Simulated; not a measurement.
# Tl3Se3As, PBE: a self-consistent calculation at fixed positions

Program: an electronic-structure code (development build), plane waves with its own PAW datasets. The cell is strained, with displaced atoms. It was generated, and needn't be a real material.

## Input

Lengths are in Å, energies in eV and positions fractional. Keys for the starting density, mixing and convergence are left out.

```yaml
crystal:
  lattice:
    - [4.843878, 2.824166, 2.31895]
    - [-4.833696, 2.794996, 2.332847]
    - [-0.020171, -5.575244, 2.27297]
  atoms:
    - { symbol: Tl, position: [0.232987, 0.215685, 0.609111] }
    - { symbol: Tl, position: [0.558337, 0.190892, 0.186674] }
    - { symbol: Tl, position: [0.175739, 0.577231, 0.220231] }
    - { symbol: Se, position: [0.641808, 0.634158, 0.003324] }
    - { symbol: Se, position: [0.06189, 0.659256, 0.691553] }
    - { symbol: Se, position: [0.667838, 0.060593, 0.681492] }
    - { symbol: As, position: [0.795321, 0.805553, 0.766963] }
kpoints:
  mp_grid: { grid: [4, 4, 4], shift: [0.5, 0.5, 0.5] }
magnetization:
  spin_polarized: false
scf:
  occupations: { method: fermi_dirac }
  lower_state_search: "off"
hamiltonian:
  pseudopotentials: { kind: paw }
  xc: pbe
basis:
  ecutwfc: 420
```

## Result

- Free energy: -55594.5147 eV per cell, -7942.0735 eV per atom (its zero depends on the PAW datasets)
- Energy extrapolated to zero smearing: -55594.4882 eV per cell
- Valence electrons: 102
- k-points at the start of the run: 32
- Spin: not polarised

Electrons near each atom are the smooth valence density's integral over a sphere (radii in Å: Tl 1.40, Se 1.40, As 1.40). The spheres may overlap, only waves up to 11 Å⁻¹ are summed, and the values aren't ionic charges.

| Atom | Electrons |
|---|---|
| Tl 1 | 11.24 |
| Tl 2 | 11.18 |
| Tl 3 | 11.19 |
| Se 4 | 15.11 |
| Se 5 | 15.18 |
| Se 6 | 15.35 |
| As 7 | 14.88 |

Long-wave Fourier components of the smooth valence density, as the integral over the cell of the density times exp(-iG·r), in electrons:

| h k l | d, Å | Re | Im |
|---|---|---|---|
| 0 1 0 | 5.356 | -2.61 | 14.2 |
| 1 0 0 | 5.354 | -2.98 | 14.3 |
| 0 0 1 | 5.306 | 2.43 | 25.0 |
| 1 0 -1 | 4.853 | 3.37 | 2.00 |
| 1 -1 0 | 4.839 | -0.55 | -1.81 |
| 0 1 -1 | 4.827 | 2.30 | -1.49 |
| 1 1 -1 | 3.606 | 16.1 | 3.63 |
| 1 -1 -1 | 3.586 | 12.5 | -11.6 |
| 1 -1 1 | 3.564 | 9.60 | 7.65 |
| 1 1 0 | 3.215 | -20.7 | 29.7 |
| 0 1 1 | 3.197 | -23.7 | 23.8 |
| 1 0 1 | 3.189 | -24.9 | 24.0 |
| 2 0 -1 | 2.897 | 1.30 | 5.78 |
| 0 2 -1 | 2.886 | -1.62 | 3.51 |

This state isn't known to be the ground state.
